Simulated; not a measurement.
# SrPdSi3, r2SCAN: a self-consistent calculation at fixed positions

Program: an electronic-structure code (development build), plane waves with its own PAW datasets. The cell is a slab in vacuum. It was generated, and needn't be a real material.

## Input

Lengths are in Å, energies in eV and positions fractional. Keys for the starting density, mixing and convergence are left out.

```yaml
crystal:
  lattice:
    - [5.880873, 0.0, 0.0]
    - [-0.009234, 6.033618, 0.0]
    - [0.0, 0.0, 18.06829773]
  atoms:
    - { symbol: Sr, position: [0.904272, 0.293256, 0.49387476] }
    - { symbol: Pd, position: [0.643087, 0.810903, 0.47043723] }
    - { symbol: Si, position: [0.345769, 0.055727, 0.49394545] }
    - { symbol: Si, position: [0.356701, 0.531813, 0.50058607] }
    - { symbol: Si, position: [0.996095, 0.779841, 0.52956277] }
kpoints:
  mp_grid: { grid: [3, 3, 1], shift: [0.5, 0.0, 0.0] }
magnetization:
  spin_polarized: false
scf:
  occupations: { method: fermi_dirac }
  lower_state_search: "off"
hamiltonian:
  pseudopotentials: { kind: paw }
  xc: r2scan
efield:
  axis: 3
  dipole_correction: true
basis:
  ecutwfc: 500
```

## Result

- Free energy: -12455.5112 eV per cell, -2491.1022 eV per atom (its zero depends on the PAW datasets)
- Energy extrapolated to zero smearing: -12455.4556 eV per cell
- Valence electrons: 40
- k-points at the start of the run: 5
- Spin: not polarised

Electrons near each atom are the smooth valence density's integral over a sphere (radii in Å: Sr 1.40, Pd 1.40, Si 1.40). The spheres may overlap, only waves up to 11 Å⁻¹ are summed, and the values aren't ionic charges.

| Atom | Electrons |
|---|---|
| Sr 1 | 8.03 |
| Pd 2 | 17.43 |
| Si 3 | 3.09 |
| Si 4 | 3.01 |
| Si 5 | 3.13 |

Long-wave Fourier components of the smooth valence density, as its integral over the cell times exp(-iG·r), in electrons:

| h k l | d, Å | Re | Im |
|---|---|---|---|
| 0 0 1 | 18.068 | -38.7 | -3.07 |
| 0 0 2 | 9.034 | 35.0 | 5.87 |
| 0 1 0 | 6.034 | 4.40 | 10.1 |
| 0 0 3 | 6.023 | -29.8 | -8.16 |
| 1 0 0 | 5.881 | -4.24 | 12.2 |
| 0 1 1 | 5.723 | -2.35 | -10.7 |
| 0 1 -1 | 5.723 | -6.13 | -8.59 |
| 1 0 1 | 5.592 | 6.44 | -9.74 |
| 1 0 -1 | 5.592 | 1.72 | -14.0 |
| 0 1 2 | 5.018 | 0.11 | 10.3 |
| 0 1 -2 | 5.018 | 7.41 | 6.41 |
| 1 0 2 | 4.929 | -8.09 | 7.12 |
| 1 0 -2 | 4.929 | 0.84 | 15.1 |
| 0 0 4 | 4.517 | 23.8 | 9.79 |

This state isn't known to be the ground state.
